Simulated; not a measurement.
# Zn2Ni4Se8, r2SCAN: a self-consistent calculation at fixed positions

Program: an electronic-structure code (development build), plane waves with its own PAW datasets. The cell is a known structure type with other elements put in, at an estimated volume. It was generated, and needn't be a real material.

## Input

Lengths are in Å, energies in eV and positions fractional. Keys for the starting density, mixing and convergence are left out.

```yaml
crystal:
  lattice:
    - [0.0, 5.25046352, 5.25046352]
    - [5.25046352, 0.0, 5.25046352]
    - [5.25046352, 5.25046352, 0.0]
  atoms:
    - { symbol: Zn, position: [0.0, 0.0, 0.0] }
    - { symbol: Zn, position: [0.25, 0.25, 0.25] }
    - { symbol: Ni, position: [0.625, 0.625, 0.625] }
    - { symbol: Ni, position: [0.125, 0.625, 0.625] }
    - { symbol: Ni, position: [0.625, 0.625, 0.125] }
    - { symbol: Ni, position: [0.625, 0.125, 0.625] }
    - { symbol: Se, position: [0.3849, 0.3849, 0.3849] }
    - { symbol: Se, position: [0.4047, 0.8651, 0.8651] }
    - { symbol: Se, position: [0.3849, 0.3849, 0.8453] }
    - { symbol: Se, position: [0.8651, 0.4047, 0.8651] }
    - { symbol: Se, position: [0.8453, 0.3849, 0.3849] }
    - { symbol: Se, position: [0.8651, 0.8651, 0.8651] }
    - { symbol: Se, position: [0.3849, 0.8453, 0.3849] }
    - { symbol: Se, position: [0.8651, 0.8651, 0.4047] }
kpoints:
  mp_grid: { grid: [3, 3, 3], shift: [0.0, 0.0, 0.0] }
magnetization:
  spin_polarized: false
scf:
  occupations: { method: gaussian, width: 0.011 }
  lower_state_search: "off"
hamiltonian:
  pseudopotentials: { kind: paw }
  xc: r2scan
basis:
  ecutwfc: 500
```

## Result

- Free energy: -73862.1693 eV per cell, -5275.8692 eV per atom (its zero depends on the PAW datasets)
- Energy extrapolated to zero smearing: -73862.1679 eV per cell
- Valence electrons: 224
- k-points at the start of the run: 4
- Spin: not polarised

Electrons near each atom are the smooth valence density's integral over a sphere (radii in Å: Zn 1.40, Ni 1.38, Se 1.40). The spheres may overlap, only waves up to 11 Å⁻¹ are summed, and the values aren't ionic charges.

| Atom | Electrons |
|---|---|
| Zn 1 | 11.33 |
| Zn 2 | 11.33 |
| Ni 3 | 17.54 |
| Ni 4 | 17.54 |
| Ni 5 | 17.54 |
| Ni 6 | 17.54 |
| Se 7 | 15.02 |
| Se 8 | 15.02 |
| Se 9 | 15.02 |
| Se 10 | 15.02 |
| Se 11 | 15.02 |
| Se 12 | 15.02 |
| Se 13 | 15.02 |
| Se 14 | 15.02 |

Long-wave Fourier components of the smooth valence density, as its integral over the cell times exp(-iG·r), in electrons:

| h k l | d, Å | Re | Im |
|---|---|---|---|
| 0 0 1 | 6.063 | -20.3 | 20.3 |
| 0 1 0 | 6.063 | -20.3 | 20.3 |
| 1 0 0 | 6.063 | -20.3 | 20.3 |
| 1 1 1 | 6.063 | -20.3 | -20.3 |
| 1 2 1 | 3.713 | 20.0 | 0.00 |
| 2 1 1 | 3.713 | 20.0 | 0.00 |
| 0 1 -1 | 3.713 | 20.0 | 0.00 |
| 1 0 -1 | 3.713 | 20.0 | 0.00 |
| 1 1 2 | 3.713 | 20.0 | 0.00 |
| 1 -1 0 | 3.713 | 20.0 | 0.00 |
| 0 2 1 | 3.166 | 26.3 | 26.3 |
| 1 2 2 | 3.166 | 26.3 | -26.3 |
| 2 0 1 | 3.166 | 26.3 | 26.3 |
| 2 1 2 | 3.166 | 26.3 | -26.3 |

This state isn't known to be the ground state.
